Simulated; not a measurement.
# PZn4As3, r2SCAN with spin-orbit coupling: a self-consistent calculation at fixed positions

Program: an electronic-structure code (development build), plane waves with its own PAW datasets. The cell is a known structure type with other elements put in, at an estimated volume. It was generated, and needn't be a real material.

## Input

Lengths are in Å, energies in eV and positions fractional. Keys for the starting density, mixing and convergence are left out.

```yaml
crystal:
  lattice:
    - [2.056866, 3.56259, 0.0]
    - [-2.056866, 3.56259, 0.0]
    - [0.0, -2.37506, 10.807084]
  atoms:
    - { symbol: P, position: [0.5, 0.5, 0.5] }
    - { symbol: Zn, position: [0.09206, 0.09206, 0.27618] }
    - { symbol: Zn, position: [0.90794, 0.90794, 0.72382] }
    - { symbol: Zn, position: [0.3006, 0.3006, 0.9018] }
    - { symbol: Zn, position: [0.6994, 0.6994, 0.0982] }
    - { symbol: As, position: [0.22599, 0.22599, 0.67797] }
    - { symbol: As, position: [0.77401, 0.77401, 0.32203] }
    - { symbol: As, position: [0.0, 0.0, 0.0] }
kpoints:
  mp_grid: { grid: [5, 5, 2], shift: [0.5, 0.5, 0.0] }
magnetization:
  noncollinear: true
  spin_orbit: true
scf:
  occupations: { method: fermi_dirac }
hamiltonian:
  pseudopotentials: { kind: paw_fr }
  xc: r2scan
basis:
  ecutwfc: 500
```

## Result

- Free energy: -28635.6416 eV per cell, -3579.4552 eV per atom (its zero depends on the PAW datasets)
- Energy extrapolated to zero smearing: -28635.5660 eV per cell
- Valence electrons: 98
- k-points at the start of the run: 18
- Spin: spinor wavefunctions, with every site's spin moment under 0.01 μB

Electrons near each atom are the smooth valence density's integral over a sphere (radii in Å: P 1.39, Zn 1.40, As 1.40). The spheres may overlap, only waves up to 11 Å⁻¹ are summed, and the values aren't ionic charges.

| Atom | Electrons |
|---|---|
| P 1 | 3.92 |
| Zn 2 | 11.33 |
| Zn 3 | 11.33 |
| Zn 4 | 11.29 |
| Zn 5 | 11.29 |
| As 6 | 14.17 |
| As 7 | 14.17 |
| As 8 | 14.22 |

Long-wave Fourier components of the smooth valence density, as its integral over the cell times exp(-iG·r), in electrons:

| h k l | d, Å | Re | Im |
|---|---|---|---|
| 0 0 1 | 10.807 | 12.3 | 0.00 |
| 0 0 2 | 5.404 | -12.4 | 0.00 |
| 0 0 3 | 3.602 | 34.3 | 0.00 |
| 0 1 0 | 3.541 | 21.8 | 0.00 |
| 1 0 0 | 3.541 | 21.8 | 0.00 |
| 1 1 -1 | 3.541 | 21.8 | 0.00 |
| 0 1 -1 | 3.480 | -15.0 | 0.00 |
| 1 0 -1 | 3.480 | -15.0 | 0.00 |
| 1 1 0 | 3.480 | -15.0 | 0.00 |
| 0 1 1 | 3.261 | 23.4 | 0.00 |
| 1 0 1 | 3.261 | 23.4 | 0.00 |
| 1 1 -2 | 3.261 | 23.4 | 0.00 |
| 0 1 -2 | 3.122 | -11.2 | 0.00 |
| 1 0 -2 | 3.122 | -11.2 | 0.00 |

A later search on this cell and these settings reached a state 3.5 meV per atom lower, so the state above isn't the ground state.
